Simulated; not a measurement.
# Si4Ce2Ag4, PBE +U: a self-consistent calculation at fixed positions

Program: an electronic-structure code (development build), plane waves with its own PAW datasets. The cell matches entry 1509775 of the Crystallography Open Database, at 0.967 times its volume per atom.

## Input

Lengths are in Å, energies in eV and positions fractional. Keys for the starting density, mixing and convergence are left out.

```yaml
crystal:
  lattice:
    - [0.0, 0.0, 10.5217684]
    - [-4.19980737, 4.19980737, 0.0]
    - [2.09990368, 2.09990368, -5.2608842]
  atoms:
    - { symbol: Si, position: [0.378, 0.0, 0.0] }
    - { symbol: Si, position: [0.878, 0.5, 0.0] }
    - { symbol: Si, position: [0.122, 0.5, 0.0] }
    - { symbol: Si, position: [0.622, 0.0, 0.0] }
    - { symbol: Ce, position: [0.0, 0.0, 0.0], spin: 1.0 }
    - { symbol: Ce, position: [0.5, 0.5, 0.0], spin: 1.0 }
    - { symbol: Ag, position: [0.0, 0.75, 0.5] }
    - { symbol: Ag, position: [0.5, 0.25, 0.5] }
    - { symbol: Ag, position: [0.0, 0.25, 0.5] }
    - { symbol: Ag, position: [0.5, 0.75, 0.5] }
kpoints:
  mp_grid: { grid: [4, 3, 6], shift: [0.0, 0.5, 0.0] }
magnetization:
  spin_polarized: true
scf:
  occupations: { method: methfessel_paxton, width: 0.0243 }
hamiltonian:
  pseudopotentials: { kind: paw }
  xc: pbe
  hubbard:
    projectors: all-electron-ortho-atomic
    sites: [{ species: Ce, l: f, u_eff: 6.6 }]
basis:
  ecutwfc: 420
```

## Result

- Free energy: -46058.7473 eV per cell, -4605.8747 eV per atom (its zero depends on the PAW datasets)
- Energy extrapolated to zero smearing: -46058.7473 eV per cell
- Valence electrons: 116
- k-points at the start of the run: 38 (the crystal's symmetry wasn't imposed)
- Spin: collinear
- Total spin moment of the cell: about 2.1 μB

Electrons near each atom are the smooth valence density's integral over a sphere (radii in Å: Si 1.40, Ce 1.40, Ag 1.40). The spheres may overlap, only waves up to 11 Å⁻¹ are summed, and the values aren't ionic charges. The spin moments are the program's own, from other spheres that don't overlap.

| Atom | Electrons | Spin moment, μB |
|---|---|---|
| Si 1 | 3.53 | 0.00 |
| Si 2 | 3.53 | 0.00 |
| Si 3 | 3.53 | 0.00 |
| Si 4 | 3.53 | 0.00 |
| Ce 5 | 9.31 | 1.00 |
| Ce 6 | 9.31 | 1.00 |
| Ag 7 | 18.41 | 0.00 |
| Ag 8 | 18.41 | 0.00 |
| Ag 9 | 18.41 | 0.00 |
| Ag 10 | 18.41 | 0.00 |

Long-wave Fourier components of the smooth valence density, as its integral over the cell times exp(-iG·r), in electrons:

| h k l | d, Å | Re | Im |
|---|---|---|---|
| 2 0 -1 | 5.261 | -48.2 | 0.00 |
| 1 1 0 | 3.901 | 7.59 | 0.00 |
| 1 1 -1 | 3.901 | 7.59 | 0.00 |
| 1 -1 0 | 3.901 | 7.59 | 0.00 |
| 1 -1 -1 | 3.901 | 7.59 | 0.00 |
| 0 2 0 | 2.970 | -37.0 | 0.00 |
| 0 0 1 | 2.970 | -37.1 | 0.00 |
| 3 1 -2 | 2.692 | 9.39 | 0.00 |
| 3 -1 -2 | 2.692 | 9.39 | 0.00 |
| 3 1 -1 | 2.692 | 9.39 | 0.00 |
| 3 -1 -1 | 2.692 | 9.39 | 0.00 |
| 4 0 -2 | 2.630 | 49.5 | 0.00 |
| 2 2 -1 | 2.586 | 51.4 | 0.00 |
| 2 -2 -1 | 2.586 | 51.4 | 0.00 |

This state isn't known to be the ground state. An open f shell has many self-consistent states, and a run often ends in a higher one.
